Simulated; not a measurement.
# Rb2Br6Zn2, PBE: a self-consistent calculation at fixed positions

Program: an electronic-structure code (development build), plane waves with its own PAW datasets. The cell is a known structure type with other elements put in, then strained and with its atoms displaced. It was generated, and needn't be a real material.

## Input

Lengths are in Å, energies in eV and positions fractional. Keys for the starting density, mixing and convergence are left out.

```yaml
crystal:
  lattice:
    - [3.729638, 6.491628, -0.010575]
    - [-3.704222, 6.476954, 0.003964]
    - [-0.012748, -0.003347, 6.564655]
  atoms:
    - { symbol: Rb, position: [0.323754, 0.33331, 0.750466] }
    - { symbol: Rb, position: [0.631863, 0.674029, 0.269512] }
    - { symbol: Br, position: [0.171335, 0.150645, 0.265058] }
    - { symbol: Br, position: [0.854128, 0.281631, 0.742202] }
    - { symbol: Br, position: [0.682465, 0.154966, 0.248574] }
    - { symbol: Br, position: [0.840099, 0.866054, 0.752562] }
    - { symbol: Br, position: [0.15946, 0.668879, 0.261704] }
    - { symbol: Br, position: [0.287223, 0.885099, 0.759687] }
    - { symbol: Zn, position: [0.005456, 0.993694, 0.005511] }
    - { symbol: Zn, position: [0.00091, 0.992467, 0.466512] }
kpoints:
  mp_grid: { grid: [3, 3, 3], shift: [0.5, 0.5, 0.5] }
magnetization:
  spin_polarized: false
scf:
  occupations: { method: fermi_dirac }
  lower_state_search: "off"
hamiltonian:
  pseudopotentials: { kind: paw }
  xc: pbe
basis:
  ecutwfc: 420
```

## Result

- Free energy: -29883.1757 eV per cell, -2988.3176 eV per atom (its zero depends on the PAW datasets)
- Energy extrapolated to zero smearing: -29883.1757 eV per cell
- Valence electrons: 84
- k-points at the start of the run: 14
- Spin: not polarised

Electrons near each atom are the smooth valence density's integral over a sphere (radii in Å: Rb 1.40, Br 1.40, Zn 1.40). The spheres may overlap, only waves up to 11 Å⁻¹ are summed, and the values aren't ionic charges.

| Atom | Electrons |
|---|---|
| Rb 1 | 7.43 |
| Rb 2 | 7.43 |
| Br 3 | 6.13 |
| Br 4 | 6.16 |
| Br 5 | 6.14 |
| Br 6 | 6.15 |
| Br 7 | 6.13 |
| Br 8 | 6.16 |
| Zn 9 | 11.19 |
| Zn 10 | 11.23 |

Long-wave Fourier components of the smooth valence density, as its integral over the cell times exp(-iG·r), in electrons:

| h k l | d, Å | Re | Im |
|---|---|---|---|
| 0 0 1 | 6.565 | -1.41 | -2.44 |
| 1 1 0 | 6.484 | 23.4 | 0.64 |
| 1 0 0 | 6.460 | 22.4 | -2.38 |
| 0 1 0 | 6.438 | 25.7 | -0.88 |
| 1 1 -1 | 4.615 | 3.86 | 2.78 |
| 1 0 -1 | 4.614 | -2.64 | -1.00 |
| 1 1 1 | 4.611 | -2.90 | -1.81 |
| 0 1 1 | 4.603 | 5.83 | -0.22 |
| 1 0 1 | 4.596 | 2.82 | -0.03 |
| 0 1 -1 | 4.590 | -4.20 | -0.21 |
| 2 1 0 | 3.743 | 20.8 | 3.75 |
| 1 2 0 | 3.731 | 21.5 | 0.04 |
| 1 -1 0 | 3.717 | 21.8 | 0.53 |
| 0 0 2 | 3.282 | -12.7 | 5.44 |

This state isn't known to be the ground state.
